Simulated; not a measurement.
# Cl8Pd2Ag4, BLYP: a self-consistent calculation at fixed positions

Program: an electronic-structure code (development build), plane waves with its own PAW datasets. The cell is strained, with displaced atoms. It was generated, and needn't be a real material.

## Input

Lengths are in Å, energies in eV and positions fractional. Keys for the starting density, mixing and convergence are left out.

```yaml
crystal:
  lattice:
    - [5.321867, 4.271224, -0.057158]
    - [5.323772, -4.273612, -0.200041]
    - [0.205952, -0.143362, -7.728017]
  atoms:
    - { symbol: Cl, position: [0.76449, 0.775329, 0.00931] }
    - { symbol: Cl, position: [0.707937, 0.725248, 0.495324] }
    - { symbol: Cl, position: [0.24008, 0.225905, 0.001367] }
    - { symbol: Cl, position: [0.253293, 0.284994, 0.506765] }
    - { symbol: Pd, position: [0.973324, 0.00014, 0.004588] }
    - { symbol: Pd, position: [0.499043, 0.496627, 0.499064] }
    - { symbol: Ag, position: [0.987851, 0.501881, 0.748491] }
    - { symbol: Ag, position: [0.529219, 0.982494, 0.250766] }
    - { symbol: Ag, position: [0.999807, 0.508101, 0.246324] }
    - { symbol: Ag, position: [0.483465, 0.988463, 0.76705] }
    - { symbol: Cl, position: [0.798402, 0.181149, 0.78862] }
    - { symbol: Cl, position: [0.671895, 0.292664, 0.280563] }
    - { symbol: Cl, position: [0.178436, 0.826521, 0.187256] }
    - { symbol: Cl, position: [0.298247, 0.693915, 0.711033] }
kpoints:
  mp_grid: { grid: [3, 3, 3], shift: [0.0, 0.0, 0.5] }
magnetization:
  spin_polarized: false
scf:
  occupations: { method: fermi_dirac }
  lower_state_search: "off"
hamiltonian:
  pseudopotentials: { kind: paw }
  xc: blyp
basis:
  ecutwfc: 420
```

## Result

- Free energy: -53081.2375 eV per cell, -3791.5170 eV per atom (its zero depends on the PAW datasets)
- Energy extrapolated to zero smearing: -53081.2311 eV per cell
- Valence electrons: 168
- k-points at the start of the run: 14
- Spin: not polarised

Electrons near each atom are the smooth valence density's integral over a sphere (radii in Å: Cl 1.28, Pd 1.40, Ag 1.40). The spheres may overlap, only waves up to 11 Å⁻¹ are summed, and the values aren't ionic charges.

| Atom | Electrons |
|---|---|
| Cl 1 | 6.24 |
| Cl 2 | 6.22 |
| Cl 3 | 6.14 |
| Cl 4 | 6.17 |
| Pd 5 | 17.51 |
| Pd 6 | 17.19 |
| Ag 7 | 17.80 |
| Ag 8 | 17.87 |
| Ag 9 | 17.80 |
| Ag 10 | 17.83 |
| Cl 11 | 6.29 |
| Cl 12 | 6.20 |
| Cl 13 | 6.36 |
| Cl 14 | 6.19 |

Long-wave Fourier components of the smooth valence density, as its integral over the cell times exp(-iG·r), in electrons:

| h k l | d, Å | Re | Im |
|---|---|---|---|
| 0 0 1 | 7.717 | 3.23 | -0.79 |
| 1 0 0 | 6.662 | -0.90 | 4.89 |
| 0 1 0 | 6.656 | 1.14 | 3.58 |
| 1 1 0 | 5.317 | -33.7 | 2.41 |
| 0 1 1 | 5.195 | 39.0 | -0.24 |
| 1 0 1 | 5.054 | 37.4 | 2.11 |
| 1 0 -1 | 5.032 | 28.8 | 2.40 |
| 0 1 -1 | 4.899 | 36.1 | 1.75 |
| 1 1 1 | 4.486 | 4.45 | 2.95 |
| 1 1 -1 | 4.278 | -6.93 | 2.26 |
| 1 -1 0 | 4.270 | -26.6 | 4.34 |
| 0 0 2 | 3.859 | -28.4 | -0.60 |
| 1 -1 -1 | 3.794 | 4.72 | 2.39 |
| 1 -1 1 | 3.682 | -8.72 | -1.99 |

This state isn't known to be the ground state.
